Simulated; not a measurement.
# Hf6Co2, HSE06: a self-consistent calculation at fixed positions

Program: an electronic-structure code (development build), plane waves with its own PAW datasets. The cell is a known structure type with other elements put in, at an estimated volume. It was generated, and needn't be a real material.

## Input

Lengths are in Å, energies in eV and positions fractional. Keys for the starting density, mixing and convergence are left out.

```yaml
crystal:
  lattice:
    - [3.468931, 0.0, 0.0]
    - [1.734465, -5.749726, 0.0]
    - [0.0, 0.0, -9.494474]
  atoms:
    - { symbol: Hf, position: [0.135, 0.73, 0.943] }
    - { symbol: Hf, position: [0.865, 0.27, 0.443] }
    - { symbol: Hf, position: [0.865, 0.27, 0.057] }
    - { symbol: Hf, position: [0.135, 0.73, 0.557] }
    - { symbol: Co, position: [0.74, 0.52, 0.75] }
    - { symbol: Co, position: [0.26, 0.48, 0.25] }
    - { symbol: Hf, position: [0.424, 0.152, 0.75] }
    - { symbol: Hf, position: [0.576, 0.848, 0.25] }
kpoints:
  mp_grid: { grid: [4, 2, 1], shift: [0, 0, 0] }
magnetization:
  spin_polarized: false
scf:
  occupations: { method: fermi_dirac }
hamiltonian:
  pseudopotentials: { kind: paw }
  xc: hse06
basis:
  ecutwfc: 420
```

## Result

The hybrid ran on the mesh above. Its free energy and density were then corrected to a 5×3×2 mesh, by adding the change that a PBE run showed between the two meshes.

- Free energy: -104575.4030 eV per cell, -13071.9254 eV per atom (its zero depends on the PAW datasets)
- Valence electrons: 190
- k-points at the start of the run: 6
- Spin: not polarised

Electrons near each atom are the smooth valence density's integral over a sphere (radii in Å: Hf 1.40, Co 1.39). The spheres may overlap, only waves up to 11 Å⁻¹ are summed, and the values aren't ionic charges.

| Atom | Electrons |
|---|---|
| Hf 1 | 23.66 |
| Hf 2 | 23.66 |
| Hf 3 | 23.66 |
| Hf 4 | 23.66 |
| Co 5 | 16.67 |
| Co 6 | 16.67 |
| Hf 7 | 23.63 |
| Hf 8 | 23.63 |

Long-wave Fourier components of the smooth valence density, as its integral over the cell times exp(-iG·r), in electrons:

| h k l | d, Å | Re | Im |
|---|---|---|---|
| 0 1 0 | 5.750 | -16.0 | 0.00 |
| 0 1 1 | 4.918 | 1.50 | 0.00 |
| 0 1 -1 | 4.918 | -1.50 | 0.00 |
| 0 0 2 | 4.747 | -8.06 | 0.00 |
| 0 1 2 | 3.661 | -2.22 | 0.00 |
| 0 1 -2 | 3.661 | -2.22 | 0.00 |
| 1 0 0 | 3.321 | 14.4 | 0.00 |
| 1 1 0 | 3.321 | 14.4 | 0.00 |
| 1 0 1 | 3.135 | 9.07 | 0.00 |
| 1 0 -1 | 3.135 | -9.07 | 0.00 |
| 1 1 1 | 3.135 | -9.05 | 0.00 |
| 1 1 -1 | 3.135 | 9.05 | 0.00 |
| 0 2 0 | 2.875 | -52.0 | 0.00 |
| 0 1 3 | 2.773 | -80.8 | 0.00 |

This state isn't known to be the ground state.
